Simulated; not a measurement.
# Cu2Cr4S8, a composed functional: a self-consistent calculation at fixed positions

Program: an electronic-structure code (development build), plane waves with its own PAW datasets. The cell matches entry 9012047 of the Crystallography Open Database, at 0.981 times its volume per atom.

## Input

Lengths are in Å, energies in eV and positions fractional. Keys for the starting density, mixing and convergence are left out.

```yaml
crystal:
  lattice:
    - [0.0, 4.87491711, 4.87491711]
    - [4.87491711, 0.0, 4.87491711]
    - [4.87491711, 4.87491711, 0.0]
  atoms:
    - { symbol: Cu, position: [0.0, 0.0, 0.0] }
    - { symbol: Cu, position: [0.25, 0.25, 0.25] }
    - { symbol: Cr, position: [0.625, 0.625, 0.625] }
    - { symbol: Cr, position: [0.125, 0.625, 0.625] }
    - { symbol: Cr, position: [0.625, 0.625, 0.125] }
    - { symbol: Cr, position: [0.625, 0.125, 0.625] }
    - { symbol: S, position: [0.3841, 0.3841, 0.3841] }
    - { symbol: S, position: [0.4023, 0.8659, 0.8659] }
    - { symbol: S, position: [0.3841, 0.3841, 0.8477] }
    - { symbol: S, position: [0.8659, 0.4023, 0.8659] }
    - { symbol: S, position: [0.8477, 0.3841, 0.3841] }
    - { symbol: S, position: [0.8659, 0.8659, 0.8659] }
    - { symbol: S, position: [0.3841, 0.8477, 0.3841] }
    - { symbol: S, position: [0.8659, 0.8659, 0.4023] }
kpoints:
  mp_grid: { grid: [3, 3, 3], shift: [0.0, 0.0, 0.0] }
magnetization:
  spin_polarized: false
scf:
  occupations: { method: fermi_dirac }
  lower_state_search: "off"
hamiltonian:
  pseudopotentials: { kind: paw }
  xc: { exchange: r2scan, correlation: pbesol }
basis:
  ecutwfc: 500
```

## Result

- Free energy: -34092.8900 eV per cell, -2435.2064 eV per atom (its zero depends on the PAW datasets)
- Energy extrapolated to zero smearing: -34092.5737 eV per cell
- Valence electrons: 142
- k-points at the start of the run: 4
- Spin: not polarised

Electrons near each atom are the smooth valence density's integral over a sphere (radii in Å: Cu 1.40, Cr 1.40, S 1.32). The spheres may overlap, only waves up to 11 Å⁻¹ are summed, and the values aren't ionic charges.

| Atom | Electrons |
|---|---|
| Cu 1 | 18.80 |
| Cu 2 | 18.80 |
| Cr 3 | 13.59 |
| Cr 4 | 13.59 |
| Cr 5 | 13.59 |
| Cr 6 | 13.59 |
| S 7 | 5.54 |
| S 8 | 5.54 |
| S 9 | 5.54 |
| S 10 | 5.54 |
| S 11 | 5.54 |
| S 12 | 5.54 |
| S 13 | 5.54 |
| S 14 | 5.54 |

Long-wave Fourier components of the smooth valence density, as its integral over the cell times exp(-iG·r), in electrons:

| h k l | d, Å | Re | Im |
|---|---|---|---|
| 0 0 1 | 5.629 | -2.15 | 2.15 |
| 0 1 0 | 5.629 | -2.15 | 2.15 |
| 1 0 0 | 5.629 | -2.15 | 2.15 |
| 1 1 1 | 5.629 | -2.15 | -2.15 |
| 0 1 -1 | 3.447 | 31.0 | 0.00 |
| 1 0 -1 | 3.447 | 31.0 | 0.00 |
| 1 1 2 | 3.447 | 31.0 | 0.00 |
| 1 -1 0 | 3.447 | 31.0 | 0.00 |
| 1 2 1 | 3.447 | 31.0 | 0.00 |
| 2 1 1 | 3.447 | 31.0 | 0.00 |
| 0 1 2 | 2.940 | 27.0 | 27.0 |
| 0 2 1 | 2.940 | 27.0 | 27.0 |
| 1 0 2 | 2.940 | 27.0 | 27.0 |
| 1 1 -1 | 2.940 | 27.0 | -27.0 |

This state isn't known to be the ground state.
